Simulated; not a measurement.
# O6TaTbBa2, r2SCAN +U: a self-consistent calculation at fixed positions

Program: an electronic-structure code (development build), plane waves with its own PAW datasets. The cell is a known structure type with other elements put in, at an estimated volume. It was generated, and needn't be a real material.

## Input

Lengths are in Å, energies in eV and positions fractional. Keys for the starting density, mixing and convergence are left out.

```yaml
crystal:
  lattice:
    - [0.0, 5.848011, 0.0]
    - [5.848011, 0.0, 0.0]
    - [2.924006, 2.924006, -4.147397]
  atoms:
    - { symbol: O, position: [0.278, 0.242, 0.0], spin: 0.0 }
    - { symbol: O, position: [0.242, 0.722, 0.0], spin: 0.0 }
    - { symbol: O, position: [0.722, 0.758, 0.0], spin: 0.0 }
    - { symbol: O, position: [0.758, 0.278, 0.0], spin: 0.0 }
    - { symbol: Ta, position: [0.5, 0.5, 0.0], spin: 0.0 }
    - { symbol: O, position: [0.269, 0.269, 0.462], spin: 0.0 }
    - { symbol: O, position: [0.731, 0.731, 0.538], spin: 0.0 }
    - { symbol: Tb, position: [0.0, 0.0, 0.0], spin: 6.0 }
    - { symbol: Ba, position: [0.75, 0.25, 0.5], spin: 0.0 }
    - { symbol: Ba, position: [0.25, 0.75, 0.5], spin: 0.0 }
kpoints:
  mp_grid: { grid: [4, 4, 4], shift: [0.0, 0.0, 0.0] }
magnetization:
  spin_polarized: true
scf:
  occupations: { method: fermi_dirac }
hamiltonian:
  pseudopotentials: { kind: paw }
  xc: r2scan
  hubbard:
    projectors: all-electron-ortho-atomic
    sites:
      - { species: Tb, l: f, u_eff: 4.67 }
      - { species: O, l: p, u_eff: 0.0 }
    v: [{ species: [Tb, O], l: [f, p], v: 0.41, r_cut: 2.587 }]
basis:
  ecutwfc: 500
```

## Result

- Free energy: -35259.8488 eV per cell, -3525.9849 eV per atom (its zero depends on the PAW datasets)
- Energy extrapolated to zero smearing: -35259.8488 eV per cell
- Valence electrons: 88
- k-points at the start of the run: 36 (the crystal's symmetry wasn't imposed)
- Spin: collinear
- Total spin moment of the cell: about 6.0 μB

Electrons near each atom are the smooth valence density's integral over a sphere (radii in Å: O 0.95, Ta 1.40, Tb 1.40, Ba 1.40). The spheres may overlap, only waves up to 11 Å⁻¹ are summed, and the values aren't ionic charges. The spin moments are the program's own, from other spheres that don't overlap.

| Atom | Electrons | Spin moment, μB |
|---|---|---|
| O 1 | 5.81 | 0.00 |
| O 2 | 5.81 | 0.00 |
| O 3 | 5.81 | 0.00 |
| O 4 | 5.81 | 0.00 |
| Ta 5 | 12.14 | 0.00 |
| O 6 | 5.83 | -0.01 |
| O 7 | 5.83 | -0.01 |
| Tb 8 | 17.21 | 5.86 |
| Ba 9 | 7.38 | 0.00 |
| Ba 10 | 7.38 | 0.00 |

Long-wave Fourier components of the smooth valence density, as its integral over the cell times exp(-iG·r), in electrons:

| h k l | d, Å | Re | Im |
|---|---|---|---|
| 0 1 1 | 4.780 | 2.98 | 0.00 |
| 1 0 1 | 4.780 | 2.98 | 0.00 |
| 0 1 0 | 4.780 | 2.98 | 0.00 |
| 1 0 0 | 4.780 | 2.98 | 0.00 |
| 0 0 1 | 4.147 | 22.8 | 0.00 |
| 1 -1 0 | 4.135 | 22.2 | 0.00 |
| 1 1 1 | 4.135 | 22.2 | 0.00 |
| 1 1 2 | 2.928 | 15.2 | 0.00 |
| 1 -1 1 | 2.928 | 15.2 | 0.00 |
| 1 -1 -1 | 2.928 | 15.2 | 0.00 |
| 1 1 0 | 2.928 | 15.2 | 0.00 |
| 0 2 1 | 2.924 | 15.7 | 0.00 |
| 2 0 1 | 2.924 | 15.7 | 0.00 |
| 0 1 2 | 2.500 | 6.62 | 0.00 |

This state isn't known to be the ground state. An open f shell has many self-consistent states, and a run often ends in a higher one.
